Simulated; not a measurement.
# B4Rh6Ce2, PBE: a self-consistent calculation at fixed positions

Program: an electronic-structure code (development build), plane waves with its own PAW datasets. The cell matches entry 1510972 of the Crystallography Open Database, at 1.018 times its volume per atom.

## Input

Lengths are in Å, energies in eV and positions fractional. Keys for the starting density, mixing and convergence are left out.

```yaml
crystal:
  lattice:
    - [5.53091882, 0.0, 0.0]
    - [-5.53091882, 9.57982497, 0.0]
    - [0.0, 0.0, 3.10290681]
  atoms:
    - { symbol: B, position: [0.3333, 0.33335, 0.0] }
    - { symbol: B, position: [0.3333, 0.83335, 0.0] }
    - { symbol: B, position: [0.6666, 0.16665, 0.0] }
    - { symbol: B, position: [0.6666, 0.66665, 0.0] }
    - { symbol: Rh, position: [0.5, 0.0, 0.5], spin: 1.0 }
    - { symbol: Rh, position: [0.5, 0.5, 0.5], spin: 1.0 }
    - { symbol: Rh, position: [0.5, 0.25, 0.5], spin: 1.0 }
    - { symbol: Rh, position: [0.5, 0.75, 0.5], spin: 1.0 }
    - { symbol: Rh, position: [0.0, 0.25, 0.5], spin: 1.0 }
    - { symbol: Rh, position: [0.0, 0.75, 0.5], spin: 1.0 }
    - { symbol: Ce, position: [0.0, 0.0, 0.0], spin: 1.0 }
    - { symbol: Ce, position: [0.0, 0.5, 0.0], spin: 1.0 }
kpoints:
  mp_grid: { grid: [4, 2, 6], shift: [0.0, 0.0, 0.0] }
magnetization:
  spin_polarized: true
scf:
  occupations: { method: fermi_dirac, width: 0.1385 }
hamiltonian:
  pseudopotentials: { kind: paw }
  xc: pbe
basis:
  ecutwfc: 420
```

## Result

- Free energy: -52200.7894 eV per cell, -4350.0658 eV per atom (its zero depends on the PAW datasets)
- Energy extrapolated to zero smearing: -52200.4601 eV per cell
- Valence electrons: 138
- k-points at the start of the run: 20
- Spin: collinear
- Total spin moment of the cell: about 1.2 μB

Electrons near each atom are the smooth valence density's integral over a sphere (radii in Å: B 1.15, Rh 1.40, Ce 1.40). The spheres may overlap, only waves up to 11 Å⁻¹ are summed, and the values aren't ionic charges. The spin moments are the program's own, from other spheres that don't overlap.

| Atom | Electrons | Spin moment, μB |
|---|---|---|
| B 1 | 2.95 | 0.00 |
| B 2 | 2.95 | 0.00 |
| B 3 | 2.95 | 0.00 |
| B 4 | 2.95 | 0.00 |
| Rh 5 | 16.56 | -0.02 |
| Rh 6 | 16.56 | -0.02 |
| Rh 7 | 16.56 | -0.02 |
| Rh 8 | 16.56 | -0.02 |
| Rh 9 | 16.56 | -0.02 |
| Rh 10 | 16.56 | -0.02 |
| Ce 11 | 9.43 | 0.59 |
| Ce 12 | 9.43 | 0.59 |

Long-wave Fourier components of the smooth valence density, as its integral over the cell times exp(-iG·r), in electrons:

| h k l | d, Å | Re | Im |
|---|---|---|---|
| 1 0 0 | 4.790 | -16.4 | 0.00 |
| 1 -2 0 | 4.790 | -16.4 | 0.00 |
| 0 2 0 | 4.790 | -16.4 | 0.00 |
| 0 0 1 | 3.103 | -50.6 | 0.00 |
| 2 -2 0 | 2.765 | -7.69 | 0.00 |
| 1 2 0 | 2.765 | -7.69 | 0.00 |
| 1 -4 0 | 2.765 | -7.69 | 0.00 |
| 1 0 1 | 2.604 | 23.4 | 0.00 |
| 1 0 -1 | 2.604 | 23.4 | 0.00 |
| 1 -2 1 | 2.604 | 23.4 | 0.00 |
| 1 -2 -1 | 2.604 | 23.4 | 0.00 |
| 0 2 1 | 2.604 | 23.4 | 0.00 |
| 0 2 -1 | 2.604 | 23.4 | 0.00 |
| 2 0 0 | 2.395 | 54.9 | 0.00 |

This state isn't known to be the ground state. An open f shell has many self-consistent states, and a run often ends in a higher one.
